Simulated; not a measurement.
# PbF6Co, PBE +U: a self-consistent calculation at fixed positions

Program: an electronic-structure code (development build), plane waves with its own PAW datasets. The cell is a known structure type with other elements put in, then strained and with its atoms displaced. It was generated, and needn't be a real material.

## Input

Lengths are in Å, energies in eV and positions fractional. Keys for the starting density, mixing and convergence are left out.

```yaml
crystal:
  lattice:
    - [2.600465, 4.516086, -0.003447]
    - [-2.625505, 4.530543, 0.006298]
    - [-0.000475, -3.014049, 4.722969]
  atoms:
    - { symbol: Pb, position: [0.493369, 0.409085, 0.488797] }
    - { symbol: F, position: [0.235757, 0.569391, 0.768571] }
    - { symbol: F, position: [0.931957, 0.229037, 0.778037] }
    - { symbol: F, position: [0.596021, 0.928502, 0.750674] }
    - { symbol: F, position: [0.748478, 0.347654, 0.201] }
    - { symbol: F, position: [0.019107, 0.748097, 0.215601] }
    - { symbol: F, position: [0.403127, 0.075199, 0.259741] }
    - { symbol: Co, position: [0.00566, 0.0176, 0.004244] }
kpoints:
  mp_grid: { grid: [4, 4, 4], shift: [0.5, 0.0, 0.5] }
magnetization:
  spin_polarized: true
scf:
  occupations: { method: fermi_dirac }
hamiltonian:
  pseudopotentials: { kind: paw }
  xc: pbe
  hubbard:
    projectors: all-electron-ortho-atomic
    sites: [{ species: Co, l: d, u_eff: 3.89 }]
basis:
  ecutwfc: 420
```

## Result

- Free energy: -21877.0130 eV per cell, -2734.6266 eV per atom (its zero depends on the PAW datasets)
- Energy extrapolated to zero smearing: -21877.0005 eV per cell
- Valence electrons: 73
- k-points at the start of the run: 32
- Spin: collinear
- Total spin moment of the cell: about 3.0 μB

Electrons near each atom are the smooth valence density's integral over a sphere (radii in Å: Pb 1.40, F 0.96, Co 1.39). The spheres may overlap, only waves up to 11 Å⁻¹ are summed, and the values aren't ionic charges. The spin moments are the program's own, from other spheres that don't overlap.

| Atom | Electrons | Spin moment, μB |
|---|---|---|
| Pb 1 | 12.33 | 0.00 |
| F 2 | 6.66 | 0.02 |
| F 3 | 6.72 | 0.05 |
| F 4 | 6.61 | 0.04 |
| F 5 | 6.70 | 0.04 |
| F 6 | 6.60 | 0.04 |
| F 7 | 6.88 | 0.02 |
| Co 8 | 16.88 | 2.49 |

Eigenvalues of the Hubbard occupation matrices (spin up; spin down):

- Co 8 3d: 0.97 0.98 1.00 1.00 1.00; 0.05 0.11 0.13 0.93 0.97

Long-wave Fourier components of the smooth valence density, as its integral over the cell times exp(-iG·r), in electrons:

| h k l | d, Å | Re | Im |
|---|---|---|---|
| 0 0 1 | 4.724 | 9.16 | -0.72 |
| 0 1 0 | 4.325 | 8.54 | -9.21 |
| 1 1 -1 | 4.308 | 8.34 | -6.26 |
| 1 0 0 | 4.298 | 6.62 | 1.01 |
| 0 1 -1 | 3.814 | 20.3 | 3.45 |
| 1 1 0 | 3.814 | 19.7 | 6.41 |
| 1 0 -1 | 3.812 | 23.3 | 1.28 |
| 0 1 1 | 2.797 | 15.0 | 0.74 |
| 1 1 -2 | 2.788 | 19.0 | 1.02 |
| 1 0 1 | 2.783 | 22.4 | 1.54 |
| 1 2 -1 | 2.618 | 2.12 | -0.36 |
| 1 -1 0 | 2.613 | 3.45 | -1.20 |
| 2 1 -1 | 2.606 | -0.69 | -1.89 |
| 1 0 -2 | 2.404 | 1.08 | 1.05 |

This state isn't known to be the ground state.
